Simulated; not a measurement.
# LaBi2Si2, r2SCAN: a self-consistent calculation at fixed positions

Program: an electronic-structure code (development build), plane waves with its own PAW datasets. The cell is a known structure type with other elements put in, at an estimated volume, with no exact symmetry. It was generated, and needn't be a real material.

## Input

Lengths are in Å, energies in eV and positions fractional. Keys for the starting density, mixing and convergence are left out.

```yaml
crystal:
  lattice:
    - [-0.13186321, 4.75434549, 0.01401491]
    - [4.81455311, -0.13186321, 0.02284787]
    - [2.31500036, 2.29508111, -5.75285487]
  atoms:
    - { symbol: La, position: [0.993449, 0.01339, 0.995271] }
    - { symbol: Bi, position: [0.782838, 0.190566, 0.531072] }
    - { symbol: Bi, position: [0.240336, 0.745845, 0.502328] }
    - { symbol: Si, position: [0.406788, 0.38555, 0.184942] }
    - { symbol: Si, position: [0.636316, 0.627552, 0.734393] }
kpoints:
  mp_grid: { grid: [4, 4, 3], shift: [0.5, 0.0, 0.0] }
magnetization:
  spin_polarized: false
scf:
  occupations: { method: fermi_dirac, width: 0.0451 }
  lower_state_search: "off"
hamiltonian:
  pseudopotentials: { kind: paw }
  xc: r2scan
basis:
  ecutwfc: 500
```

## Result

- Free energy: -32363.7050 eV per cell, -6472.7410 eV per atom (its zero depends on the PAW datasets)
- Energy extrapolated to zero smearing: -32363.6955 eV per cell
- Valence electrons: 49
- k-points at the start of the run: 24
- Spin: not polarised

Electrons near each atom are the smooth valence density's integral over a sphere (radii in Å: La 1.40, Bi 1.40, Si 1.40). The spheres may overlap, only waves up to 11 Å⁻¹ are summed, and the values aren't ionic charges.

| Atom | Electrons |
|---|---|
| La 1 | 8.11 |
| Bi 2 | 13.01 |
| Bi 3 | 12.95 |
| Si 4 | 3.08 |
| Si 5 | 3.38 |

Long-wave Fourier components of the smooth valence density, as its integral over the cell times exp(-iG·r), in electrons:

| h k l | d, Å | Re | Im |
|---|---|---|---|
| 0 0 1 | 5.771 | -15.6 | 3.04 |
| 0 1 0 | 4.454 | 6.85 | 0.27 |
| 0 1 1 | 4.424 | 1.12 | -1.27 |
| 1 0 0 | 4.401 | 5.97 | 0.53 |
| 1 0 1 | 4.382 | -1.77 | 0.94 |
| 1 -1 0 | 3.476 | -8.81 | 5.05 |
| 1 1 1 | 3.289 | -10.2 | -0.24 |
| 0 1 -1 | 3.018 | 1.15 | -2.10 |
| 1 0 -1 | 2.998 | 4.29 | -0.50 |
| 0 1 2 | 2.990 | 4.65 | 0.37 |
| 1 -1 1 | 2.981 | 17.5 | -4.64 |
| 1 0 2 | 2.981 | 9.44 | -0.57 |
| 1 -1 -1 | 2.974 | 19.4 | -2.36 |
| 0 0 2 | 2.885 | 16.7 | -3.81 |

This state isn't known to be the ground state.
